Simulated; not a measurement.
# K2Re2S8, a composed functional +U: a self-consistent calculation at fixed positions

Program: an electronic-structure code (development build), plane waves with its own PAW datasets. The cell is a known structure type with other elements put in, then strained and with its atoms displaced. It was generated, and needn't be a real material.

## Input

Lengths are in Å, energies in eV and positions fractional. Keys for the starting density, mixing and convergence are left out.

```yaml
crystal:
  lattice:
    - [0.042872, 6.786697, -0.126245]
    - [7.068307, 0.042872, -0.222379]
    - [3.804354, 3.556009, -7.773034]
  atoms:
    - { symbol: K, position: [0.13262, 0.372731, 0.245991] }
    - { symbol: K, position: [0.870035, 0.620433, 0.751388] }
    - { symbol: Re, position: [0.378907, 0.130108, 0.748141] }
    - { symbol: Re, position: [0.623882, 0.868859, 0.253751] }
    - { symbol: S, position: [0.407434, 0.258376, 0.911254] }
    - { symbol: S, position: [0.77174, 0.674188, 0.411766] }
    - { symbol: S, position: [0.186449, 0.830049, 0.902223] }
    - { symbol: S, position: [0.326184, 0.910005, 0.405742] }
    - { symbol: S, position: [0.595841, 0.734112, 0.08913] }
    - { symbol: S, position: [0.223261, 0.318788, 0.598734] }
    - { symbol: S, position: [0.813684, 0.177073, 0.090267] }
    - { symbol: S, position: [0.67337, 0.087968, 0.598963] }
kpoints:
  mp_grid: { grid: [3, 3, 3], shift: [0.5, 0.0, 0.0] }
magnetization:
  spin_polarized: false
scf:
  occupations: { method: fermi_dirac }
  lower_state_search: "off"
hamiltonian:
  pseudopotentials: { kind: paw }
  xc: { exchange: r2scan, correlation: pbesol }
  hubbard:
    projectors: all-electron-ortho-atomic
    sites: [{ species: Re, l: d, u_eff: 3.36 }]
basis:
  ecutwfc: 500
```

## Result

- Free energy: -32146.0033 eV per cell, -2678.8336 eV per atom (its zero depends on the PAW datasets)
- Energy extrapolated to zero smearing: -32146.0030 eV per cell
- Valence electrons: 96
- k-points at the start of the run: 14
- Spin: not polarised

Electrons near each atom are the smooth valence density's integral over a sphere (radii in Å: K 1.40, Re 1.40, S 1.32). The spheres may overlap, only waves up to 11 Å⁻¹ are summed, and the values aren't ionic charges.

| Atom | Electrons |
|---|---|
| K 1 | 7.79 |
| K 2 | 7.80 |
| Re 3 | 14.52 |
| Re 4 | 14.33 |
| S 5 | 5.44 |
| S 6 | 5.48 |
| S 7 | 5.59 |
| S 8 | 5.58 |
| S 9 | 5.38 |
| S 10 | 5.53 |
| S 11 | 5.52 |
| S 12 | 5.62 |

Eigenvalues of the Hubbard occupation matrices (for one spin):

- Re 3 5d: 0.54 0.54 0.56 0.56 0.57
- Re 4 5d: 0.54 0.54 0.55 0.56 0.57

Long-wave Fourier components of the smooth valence density, as its integral over the cell times exp(-iG·r), in electrons:

| h k l | d, Å | Re | Im |
|---|---|---|---|
| 0 0 1 | 7.583 | 0.10 | 0.63 |
| 0 1 1 | 6.560 | 16.3 | -0.32 |
| 1 0 1 | 6.278 | 14.5 | -0.08 |
| 0 1 0 | 6.248 | 14.7 | -0.35 |
| 1 0 0 | 6.109 | -15.6 | 0.17 |
| 1 1 1 | 4.916 | -0.46 | -0.04 |
| 1 -1 0 | 4.865 | 0.41 | -0.34 |
| 1 1 2 | 4.266 | 36.7 | -0.13 |
| 0 1 2 | 4.240 | -14.1 | 0.88 |
| 1 -1 -1 | 4.128 | -35.2 | 0.58 |
| 1 0 2 | 4.127 | 13.1 | 0.17 |
| 1 -1 1 | 4.062 | 35.2 | -0.70 |
| 1 1 0 | 3.998 | -35.7 | -0.53 |
| 0 1 -1 | 3.991 | -13.2 | -0.68 |

This state isn't known to be the ground state.
